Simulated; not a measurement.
# RuHf, a composed functional: a self-consistent calculation at fixed positions

Program: an electronic-structure code (development build), plane waves with its own PAW datasets. The system is an isolated atom, molecule or cluster in a periodic box.

## Input

Lengths are in Å, energies in eV and positions fractional. Keys for the starting density, mixing and convergence are left out.

```yaml
crystal:
  lattice:
    - [12.706382, 0.0, 0.0]
    - [0.0, 9.480431, 0.0]
    - [0.0, 0.0, 10.88521]
  atoms:
    - { symbol: Ru, position: [0.105148, 0.355162, 0.142454] }
    - { symbol: Hf, position: [0.24636, 0.306479, 0.330977] }
kpoints:
  mp_grid: { grid: [1, 1, 1], shift: [0.0, 0.0, 0.0] }
magnetization:
  spin_polarized: false
scf:
  occupations: { method: fermi_dirac }
  lower_state_search: "off"
hamiltonian:
  pseudopotentials: { kind: paw }
  xc: { exchange: r2scan, correlation: pbe }
basis:
  ecutwfc: 500
```

## Result

- Free energy: -21608.8950 eV per cell, -10804.4475 eV per atom (its zero depends on the PAW datasets)
- Energy extrapolated to zero smearing: -21608.8201 eV per cell
- Valence electrons: 42
- k-points at the start of the run: 1
- Spin: not polarised

Electrons near each atom are the smooth valence density's integral over a sphere (radii in Å: Ru 1.40, Hf 1.40). The spheres may overlap, only waves up to 11 Å⁻¹ are summed, and the values aren't ionic charges.

| Atom | Electrons |
|---|---|
| Ru 1 | 14.76 |
| Hf 2 | 23.63 |

Long-wave Fourier components of the smooth valence density, as its integral over the cell times exp(-iG·r), in electrons:

| h k l | d, Å | Re | Im |
|---|---|---|---|
| 1 0 0 | 12.706 | 12.9 | -34.8 |
| 0 0 1 | 10.885 | -2.48 | -33.9 |
| 0 1 0 | 9.480 | -17.9 | -35.0 |
| 1 0 1 | 8.267 | -21.5 | -3.84 |
| 1 0 -1 | 8.267 | 35.4 | 15.7 |
| 1 1 0 | 7.598 | -36.9 | 4.16 |
| 1 -1 0 | 7.598 | 22.3 | 23.7 |
| 0 1 1 | 7.149 | -30.0 | 17.8 |
| 0 1 -1 | 7.149 | 26.9 | -10.6 |
| 2 0 0 | 6.353 | -19.8 | -15.0 |
| 1 1 1 | 6.231 | 5.89 | 24.1 |
| 1 1 -1 | 6.231 | -1.79 | -35.6 |
| 1 -1 1 | 6.231 | 8.40 | -14.2 |
| 1 -1 -1 | 6.231 | -28.9 | 23.4 |

This state isn't known to be the ground state.
